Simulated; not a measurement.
# KCrF6Cs2, LDA: a self-consistent calculation at fixed positions

Program: an electronic-structure code (development build), plane waves with its own PAW datasets. The cell is disordered. It was generated, and needn't be a real material.

## Input

Lengths are in Å, energies in eV and positions fractional. Keys for the starting density, mixing and convergence are left out.

```yaml
crystal:
  lattice:
    - [6.714601, 0.31095, -0.019593]
    - [1.078786, 5.294953, -0.006091]
    - [-0.490613, -0.304278, 5.928229]
  atoms:
    - { symbol: K, position: [0.53492, 0.44144, 0.834118] }
    - { symbol: Cr, position: [0.934607, 0.230239, 0.485677] }
    - { symbol: F, position: [0.129228, 0.242568, 0.79846] }
    - { symbol: F, position: [0.017682, 0.132735, 0.998989] }
    - { symbol: F, position: [0.336702, 0.534155, 0.446802] }
    - { symbol: F, position: [0.632173, 0.880052, 0.842397] }
    - { symbol: F, position: [0.794078, 0.914892, 0.53213] }
    - { symbol: F, position: [0.364735, 0.891656, 0.694463] }
    - { symbol: Cs, position: [0.984339, 0.652163, 0.122744] }
    - { symbol: Cs, position: [0.420773, 0.027444, 0.257955] }
kpoints:
  mp_grid: { grid: [3, 4, 3], shift: [0.5, 0.0, 0.0] }
magnetization:
  spin_polarized: true
  magnetic_field: 16.17
scf:
  occupations: { method: fermi_dirac, width: 0.0962 }
hamiltonian:
  pseudopotentials: { kind: paw }
  xc: lda
basis:
  ecutwfc: 420
```

## Result

- Free energy: -20588.4252 eV per cell, -2058.8425 eV per atom (its zero depends on the PAW datasets)
- Energy extrapolated to zero smearing: -20588.3713 eV per cell
- Valence electrons: 83
- k-points at the start of the run: 19
- Spin: collinear
- Total spin moment of the cell: about 3.0 μB

Electrons near each atom are the smooth valence density's integral over a sphere (radii in Å: K 1.40, Cr 1.40, F 0.96, Cs 1.40). The spheres may overlap, only waves up to 11 Å⁻¹ are summed, and the values aren't ionic charges. The spin moments are the program's own, from other spheres that don't overlap.

| Atom | Electrons | Spin moment, μB |
|---|---|---|
| K 1 | 7.83 | 0.00 |
| Cr 2 | 12.67 | 3.48 |
| F 3 | 6.60 | -0.29 |
| F 4 | 6.60 | -0.28 |
| F 5 | 6.61 | -0.04 |
| F 6 | 6.55 | -0.33 |
| F 7 | 6.60 | -0.02 |
| F 8 | 6.51 | -0.45 |
| Cs 9 | 6.69 | 0.00 |
| Cs 10 | 6.69 | 0.01 |

Long-wave Fourier components of the smooth valence density, as its integral over the cell times exp(-iG·r), in electrons:

| h k l | d, Å | Re | Im |
|---|---|---|---|
| 1 0 0 | 6.500 | 5.35 | -1.07 |
| 0 0 1 | 5.927 | -7.04 | 11.7 |
| 0 1 0 | 5.233 | 11.2 | -8.25 |
| 1 1 0 | 4.660 | -0.85 | -11.0 |
| 1 0 -1 | 4.549 | -0.17 | 5.65 |
| 1 0 1 | 4.228 | -2.41 | -9.10 |
| 0 1 -1 | 4.019 | -2.09 | -1.16 |
| 1 1 -1 | 3.845 | -16.8 | -1.99 |
| 0 1 1 | 3.833 | 0.55 | 6.20 |
| 1 -1 0 | 3.668 | 6.14 | 23.2 |
| 1 1 1 | 3.505 | 1.33 | -2.84 |
| 2 0 0 | 3.250 | 13.3 | 9.76 |
| 1 -1 -1 | 3.130 | 12.3 | -20.1 |
| 2 1 0 | 3.117 | -5.08 | -11.3 |

This state isn't known to be the ground state.
